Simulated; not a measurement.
# Cs2Co2Cl6, a composed functional: a self-consistent calculation at fixed positions

Program: an electronic-structure code (development build), plane waves with its own PAW datasets. The cell matches entry 1539115 of the Crystallography Open Database, at 1.010 times its volume per atom.

## Input

Lengths are in Å, energies in eV and positions fractional. Keys for the starting density, mixing and convergence are left out.

```yaml
crystal:
  lattice:
    - [7.227056, 0.0, 0.0]
    - [-3.613528, 6.258816, 0.0]
    - [0.0, 0.0, 6.052568]
  atoms:
    - { symbol: Cs, position: [0.3333, 0.6667, 0.75] }
    - { symbol: Cs, position: [0.6666, 0.3333, 0.25] }
    - { symbol: Co, position: [0.0, 0.0, 0.0] }
    - { symbol: Co, position: [0.0, 0.0, 0.5] }
    - { symbol: Cl, position: [0.1545, 0.8455, 0.25] }
    - { symbol: Cl, position: [0.309, 0.1545, 0.75] }
    - { symbol: Cl, position: [0.1545, 0.309, 0.25] }
    - { symbol: Cl, position: [0.8455, 0.1545, 0.75] }
    - { symbol: Cl, position: [0.691, 0.8455, 0.25] }
    - { symbol: Cl, position: [0.8455, 0.691, 0.75] }
kpoints:
  mp_grid: { grid: [3, 3, 3], shift: [0.0, 0.0, 0.0] }
magnetization:
  spin_polarized: false
scf:
  occupations: { method: fermi_dirac }
  lower_state_search: "off"
hamiltonian:
  pseudopotentials: { kind: paw }
  xc:
    exchange: { pbe: { weight: 1.0, kappa: 0.96, mu: 0.2664 } }
    correlation: pbe
basis:
  ecutwfc: 420
```

## Result

- Free energy: -28285.8544 eV per cell, -2828.5854 eV per atom (its zero depends on the PAW datasets)
- Energy extrapolated to zero smearing: -28285.6700 eV per cell
- Valence electrons: 94
- k-points at the start of the run: 8
- Spin: not polarised

Electrons near each atom are the smooth valence density's integral over a sphere (radii in Å: Cs 1.40, Co 1.39, Cl 1.28). The spheres may overlap, only waves up to 11 Å⁻¹ are summed, and the values aren't ionic charges.

| Atom | Electrons |
|---|---|
| Cs 1 | 6.70 |
| Cs 2 | 6.70 |
| Co 3 | 16.30 |
| Co 4 | 16.30 |
| Cl 5 | 6.22 |
| Cl 6 | 6.22 |
| Cl 7 | 6.22 |
| Cl 8 | 6.22 |
| Cl 9 | 6.22 |
| Cl 10 | 6.22 |

Long-wave Fourier components of the smooth valence density, as its integral over the cell times exp(-iG·r), in electrons:

| h k l | d, Å | Re | Im |
|---|---|---|---|
| 0 1 0 | 6.259 | 33.8 | 0.00 |
| 1 0 0 | 6.259 | 33.8 | 0.00 |
| 1 -1 0 | 6.259 | 33.8 | 0.00 |
| 0 1 1 | 4.351 | -1.56 | 0.00 |
| 0 1 -1 | 4.351 | 1.56 | 0.00 |
| 1 0 1 | 4.351 | 1.55 | 0.00 |
| 1 0 -1 | 4.351 | -1.55 | 0.00 |
| 1 -1 1 | 4.351 | -1.55 | 0.00 |
| 1 -1 -1 | 4.351 | 1.55 | 0.00 |
| 1 1 0 | 3.614 | 26.9 | 0.00 |
| 1 -2 0 | 3.614 | 26.9 | 0.00 |
| 2 -1 0 | 3.614 | 26.9 | 0.01 |
| 0 2 0 | 3.129 | 11.4 | 0.00 |
| 2 0 0 | 3.129 | 11.4 | 0.00 |

This state isn't known to be the ground state.
